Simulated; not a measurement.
# Pb2I2F2, a composed functional: a self-consistent calculation at fixed positions

Program: an electronic-structure code (development build), plane waves with its own PAW datasets. The cell matches entry 2200401 of the Crystallography Open Database, at 0.983 times its volume per atom.

## Input

Lengths are in Å, energies in eV and positions fractional. Keys for the starting density, mixing and convergence are left out.

```yaml
crystal:
  lattice:
    - [4.21286, 0.0, 0.0]
    - [0.0, 4.21286, 0.0]
    - [0.0, 0.0, 8.749036]
  atoms:
    - { symbol: Pb, position: [0.25, 0.25, 0.16392] }
    - { symbol: Pb, position: [0.75, 0.75, 0.83608] }
    - { symbol: I, position: [0.25, 0.25, 0.66297] }
    - { symbol: I, position: [0.75, 0.75, 0.33703] }
    - { symbol: F, position: [0.75, 0.25, 0.0] }
    - { symbol: F, position: [0.25, 0.75, 0.0] }
kpoints:
  mp_grid: { grid: [4, 4, 2], shift: [0.5, 0.5, 0.5] }
magnetization:
  spin_polarized: false
scf:
  occupations: { method: gaussian, width: 0.0137 }
  lower_state_search: "off"
hamiltonian:
  pseudopotentials: { kind: paw }
  xc: { exchange: r2scan, correlation: pbesol }
basis:
  ecutwfc: 500
```

## Result

- Free energy: -40573.4321 eV per cell, -6762.2387 eV per atom (its zero depends on the PAW datasets)
- Energy extrapolated to zero smearing: -40573.4321 eV per cell
- Valence electrons: 76
- k-points at the start of the run: 3
- Spin: not polarised

Electrons near each atom are the smooth valence density's integral over a sphere (radii in Å: Pb 1.40, I 1.40, F 0.96). The spheres may overlap, only waves up to 11 Å⁻¹ are summed, and the values aren't ionic charges.

| Atom | Electrons |
|---|---|
| Pb 1 | 11.74 |
| Pb 2 | 11.74 |
| I 3 | 15.12 |
| I 4 | 15.12 |
| F 5 | 6.72 |
| F 6 | 6.72 |

Long-wave Fourier components of the smooth valence density, as its integral over the cell times exp(-iG·r), in electrons:

| h k l | d, Å | Re | Im |
|---|---|---|---|
| 0 0 1 | 8.749 | 10.2 | 0.00 |
| 0 0 2 | 4.375 | -8.77 | 0.00 |
| 0 1 1 | 3.796 | 5.13 | 0.00 |
| 0 1 -1 | 3.796 | -5.13 | 0.00 |
| 1 0 1 | 3.796 | 5.13 | 0.00 |
| 1 0 -1 | 3.796 | -5.13 | 0.00 |
| 0 1 2 | 3.034 | -31.4 | 0.00 |
| 0 1 -2 | 3.034 | 31.4 | 0.00 |
| 1 0 2 | 3.034 | -31.4 | 0.00 |
| 1 0 -2 | 3.034 | 31.4 | 0.00 |
| 1 1 0 | 2.979 | -23.8 | 0.00 |
| 1 -1 0 | 2.979 | 23.8 | 0.00 |
| 0 0 3 | 2.916 | 16.0 | 0.00 |
| 1 1 1 | 2.820 | 13.4 | 0.00 |

This state isn't known to be the ground state.
